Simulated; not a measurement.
# SrCo4, PBE with spin-orbit coupling: a self-consistent calculation at fixed positions

Program: an electronic-structure code (development build), plane waves with its own PAW datasets. The cell is a known structure type with other elements put in, at an estimated volume. It was generated, and needn't be a real material.

## Input

Lengths are in Å, energies in eV and positions fractional. Keys for the starting density, mixing and convergence are left out.

```yaml
crystal:
  lattice:
    - [0.0, 3.96259269, 0.0]
    - [3.96259269, 0.0, 0.0]
    - [1.98129684, 1.98129684, -4.7970575]
  atoms:
    - { symbol: Sr, position: [0.0, 0.0, 0.0] }
    - { symbol: Co, position: [0.38, 0.38, 0.24], spin: 3, spin_axis: [0.0, 1.0, 0.0] }
    - { symbol: Co, position: [0.62, 0.62, 0.76], spin: 3, spin_axis: [0.0, 1.0, 0.0] }
    - { symbol: Co, position: [0.75, 0.25, 0.5], spin: 3, spin_axis: [0.0, 1.0, 0.0] }
    - { symbol: Co, position: [0.25, 0.75, 0.5], spin: 3, spin_axis: [0.0, 1.0, 0.0] }
kpoints:
  mp_grid: { grid: [5, 5, 4], shift: [0.5, 0.5, 0.0] }
magnetization:
  noncollinear: true
  spin_orbit: true
scf:
  occupations: { method: fermi_dirac }
hamiltonian:
  pseudopotentials: { kind: paw_fr }
  xc: pbe
basis:
  ecutwfc: 420
```

## Result

- Free energy: -24049.0559 eV per cell, -4809.8112 eV per atom (its zero depends on the PAW datasets)
- Energy extrapolated to zero smearing: -24048.9781 eV per cell
- Valence electrons: 78
- k-points at the start of the run: 51
- Spin: spinor wavefunctions
- Total spin moment of the cell: about (-0.1, -0.1, -6.0) μB

Electrons near each atom are the smooth valence density's integral over a sphere (radii in Å: Sr 1.40, Co 1.39). The spheres may overlap, only waves up to 11 Å⁻¹ are summed, and the values aren't ionic charges. The spin moments are the program's own, under a smooth weight round each atom that overlaps its neighbours', so an atom can show some of a neighbour's spin and they needn't add up to the total.

| Atom | Electrons | Spin moment (x, y, z), μB |
|---|---|---|
| Sr 1 | 8.30 | 0.00, 0.00, 0.07 |
| Co 2 | 16.85 | -0.03, -0.03, -1.55 |
| Co 3 | 16.85 | -0.03, -0.03, -1.55 |
| Co 4 | 16.69 | -0.04, -0.03, -1.60 |
| Co 5 | 16.69 | -0.04, -0.03, -1.60 |

Long-wave Fourier components of the smooth valence density, as its integral over the cell times exp(-iG·r), in electrons:

| h k l | d, Å | Re | Im |
|---|---|---|---|
| 0 0 1 | 4.797 | -20.9 | 0.00 |
| 0 1 0 | 3.663 | -14.3 | 0.00 |
| 0 1 1 | 3.663 | -14.3 | 0.00 |
| 1 0 0 | 3.663 | -14.3 | 0.00 |
| 1 0 1 | 3.663 | -14.3 | 0.00 |
| 1 -1 0 | 2.802 | 4.28 | 0.00 |
| 1 1 1 | 2.802 | 4.28 | 0.00 |
| 0 1 2 | 2.489 | 17.9 | 0.00 |
| 0 1 -1 | 2.489 | 17.9 | 0.00 |
| 1 0 2 | 2.489 | 17.9 | 0.00 |
| 1 0 -1 | 2.489 | 17.9 | 0.00 |
| 1 -1 1 | 2.420 | 26.9 | 0.00 |
| 1 -1 -1 | 2.420 | 26.9 | 0.00 |
| 1 1 0 | 2.420 | 26.9 | 0.00 |

This state isn't known to be the ground state.
